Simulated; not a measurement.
# Ir6Hf2B8, PBE: a self-consistent calculation at fixed positions

Program: an electronic-structure code (development build), plane waves with its own PAW datasets. The cell matches entry 2105436 of the Crystallography Open Database, at 1.009 times its volume per atom.

## Input

Lengths are in Å, energies in eV and positions fractional. Keys for the starting density, mixing and convergence are left out.

```yaml
crystal:
  lattice:
    - [7.571445, 0.0, 0.0]
    - [-3.785722, 6.557064, 0.0]
    - [0.0, 0.0, 3.497831]
  atoms:
    - { symbol: Ir, position: [0.0734, 0.3285, 0.25] }
    - { symbol: Ir, position: [0.7449, 0.0734, 0.75] }
    - { symbol: Ir, position: [0.6715, 0.7449, 0.25] }
    - { symbol: Ir, position: [0.9266, 0.6715, 0.75] }
    - { symbol: Ir, position: [0.2551, 0.9266, 0.25] }
    - { symbol: Ir, position: [0.3285, 0.2551, 0.75] }
    - { symbol: Hf, position: [0.3333, 0.6667, 0.75] }
    - { symbol: Hf, position: [0.6666, 0.3333, 0.25] }
    - { symbol: B, position: [0.0, 0.0, 0.0] }
    - { symbol: B, position: [0.0, 0.0, 0.5] }
    - { symbol: B, position: [0.395, 0.439, 0.25] }
    - { symbol: B, position: [0.956, 0.395, 0.75] }
    - { symbol: B, position: [0.561, 0.956, 0.25] }
    - { symbol: B, position: [0.605, 0.561, 0.75] }
    - { symbol: B, position: [0.044, 0.605, 0.25] }
    - { symbol: B, position: [0.439, 0.044, 0.75] }
kpoints:
  mp_grid: { grid: [3, 3, 5], shift: [0.0, 0.0, 0.5] }
magnetization:
  spin_polarized: false
scf:
  occupations: { method: fermi_dirac, width: 0.0976 }
  lower_state_search: "off"
hamiltonian:
  pseudopotentials: { kind: paw }
  xc: pbe
basis:
  ecutwfc: 420
```

## Result

- Free energy: -104309.9859 eV per cell, -6519.3741 eV per atom (its zero depends on the PAW datasets)
- Energy extrapolated to zero smearing: -104309.9207 eV per cell
- Valence electrons: 178
- k-points at the start of the run: 15
- Spin: not polarised

Electrons near each atom are the smooth valence density's integral over a sphere (radii in Å: Ir 1.40, Hf 1.40, B 1.15). The spheres may overlap, only waves up to 11 Å⁻¹ are summed, and the values aren't ionic charges.

| Atom | Electrons |
|---|---|
| Ir 1 | 16.47 |
| Ir 2 | 16.47 |
| Ir 3 | 16.47 |
| Ir 4 | 16.47 |
| Ir 5 | 16.47 |
| Ir 6 | 16.47 |
| Hf 7 | 24.15 |
| Hf 8 | 24.15 |
| B 9 | 3.13 |
| B 10 | 3.13 |
| B 11 | 3.27 |
| B 12 | 3.27 |
| B 13 | 3.27 |
| B 14 | 3.27 |
| B 15 | 3.27 |
| B 16 | 3.27 |

Long-wave Fourier components of the smooth valence density, as its integral over the cell times exp(-iG·r), in electrons:

| h k l | d, Å | Re | Im |
|---|---|---|---|
| 1 0 0 | 6.557 | -10.6 | -0.01 |
| 0 1 0 | 6.557 | -10.6 | 0.00 |
| 1 -1 0 | 6.557 | -10.6 | -0.01 |
| 1 1 0 | 3.786 | 8.97 | 0.01 |
| 2 -1 0 | 3.786 | 8.97 | 0.03 |
| 1 -2 0 | 3.786 | 8.97 | 0.01 |
| 2 0 0 | 3.279 | -30.0 | -0.01 |
| 0 2 0 | 3.279 | -30.0 | 0.00 |
| 2 -2 0 | 3.279 | -30.0 | -0.01 |
| 1 0 1 | 3.086 | 17.6 | 0.01 |
| 1 0 -1 | 3.086 | -17.6 | -0.01 |
| 0 1 1 | 3.086 | -17.6 | 0.00 |
| 0 1 -1 | 3.086 | 17.6 | 0.00 |
| 1 -1 1 | 3.086 | -17.6 | -0.01 |

This state isn't known to be the ground state.
